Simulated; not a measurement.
# Re2Gd6Fe, LDA +U: a self-consistent calculation at fixed positions

Program: an electronic-structure code (development build), plane waves with its own PAW datasets. The cell is a known structure type with other elements put in, at an estimated volume. It was generated, and needn't be a real material.

## Input

Lengths are in Å, energies in eV and positions fractional. Keys for the starting density, mixing and convergence are left out.

```yaml
crystal:
  lattice:
    - [3.95630541, 6.85251888, 0.0]
    - [-3.95630541, 6.85251888, 0.0]
    - [0.0, 0.0, 4.01372601]
  atoms:
    - { symbol: Re, position: [0.6667, 0.6666, 0.5], spin: 2.0 }
    - { symbol: Re, position: [0.3333, 0.3334, 0.5], spin: 2.0 }
    - { symbol: Gd, position: [0.76206, 0.23794, 0.5], spin: 7.0 }
    - { symbol: Gd, position: [0.23794, 0.0, 0.5], spin: 7.0 }
    - { symbol: Gd, position: [0.0, 0.76206, 0.5], spin: 7.0 }
    - { symbol: Gd, position: [0.40153, 0.59847, 0.0], spin: 7.0 }
    - { symbol: Gd, position: [0.59847, 0.0, 0.0], spin: 7.0 }
    - { symbol: Gd, position: [0.0, 0.40153, 0.0], spin: 7.0 }
    - { symbol: Fe, position: [0.0, 0.0, 0.0], spin: 4.0 }
kpoints:
  mp_grid: { grid: [3, 3, 5], shift: [0.0, 0.0, 0.0] }
magnetization:
  spin_polarized: true
scf:
  occupations: { method: fermi_dirac }
  lower_state_search: "off"
hamiltonian:
  pseudopotentials: { kind: paw }
  xc: lda
  hubbard:
    projectors: all-electron-ortho-atomic
    sites:
      - { species: Gd, l: f, u: 3.76, j: 0.5 }
      - { species: Re, l: d, u: 2.31, j: 0.96 }
basis:
  ecutwfc: 420
```

## Result

- Free energy: -80390.4170 eV per cell, -8932.2686 eV per atom (its zero depends on the PAW datasets)
- Energy extrapolated to zero smearing: -80390.2899 eV per cell
- Valence electrons: 154
- k-points at the start of the run: 12
- Spin: collinear
- Total spin moment of the cell: about 42.2 μB

Electrons near each atom are the smooth valence density's integral over a sphere (radii in Å: Re 1.40, Gd 1.40, Fe 1.40). The spheres may overlap, only waves up to 11 Å⁻¹ are summed, and the values aren't ionic charges. The spin moments are the program's own, from other spheres that don't overlap.

| Atom | Electrons | Spin moment, μB |
|---|---|---|
| Re 1 | 13.51 | -0.63 |
| Re 2 | 13.51 | -0.63 |
| Gd 3 | 15.92 | 7.09 |
| Gd 4 | 15.92 | 7.09 |
| Gd 5 | 15.92 | 7.09 |
| Gd 6 | 15.76 | 7.14 |
| Gd 7 | 15.76 | 7.14 |
| Gd 8 | 15.76 | 7.14 |
| Fe 9 | 15.87 | -0.70 |

Long-wave Fourier components of the smooth valence density, as its integral over the cell times exp(-iG·r), in electrons:

| h k l | d, Å | Re | Im |
|---|---|---|---|
| 0 1 0 | 6.853 | 9.90 | 0.00 |
| 1 0 0 | 6.853 | 9.91 | 0.00 |
| 1 1 0 | 6.853 | 9.91 | 0.00 |
| 0 0 1 | 4.014 | -8.19 | 0.00 |
| 1 2 0 | 3.956 | 7.12 | 3.31 |
| 1 -1 0 | 3.956 | 7.12 | 3.31 |
| 2 1 0 | 3.956 | 7.12 | -3.31 |
| 0 1 1 | 3.463 | 1.18 | 0.00 |
| 0 1 -1 | 3.463 | 1.18 | 0.00 |
| 1 0 1 | 3.463 | 1.17 | 0.00 |
| 1 0 -1 | 3.463 | 1.17 | 0.00 |
| 1 1 1 | 3.463 | 1.17 | 0.00 |
| 1 1 -1 | 3.463 | 1.17 | 0.00 |
| 0 2 0 | 3.426 | 10.8 | 0.00 |

This state isn't known to be the ground state.
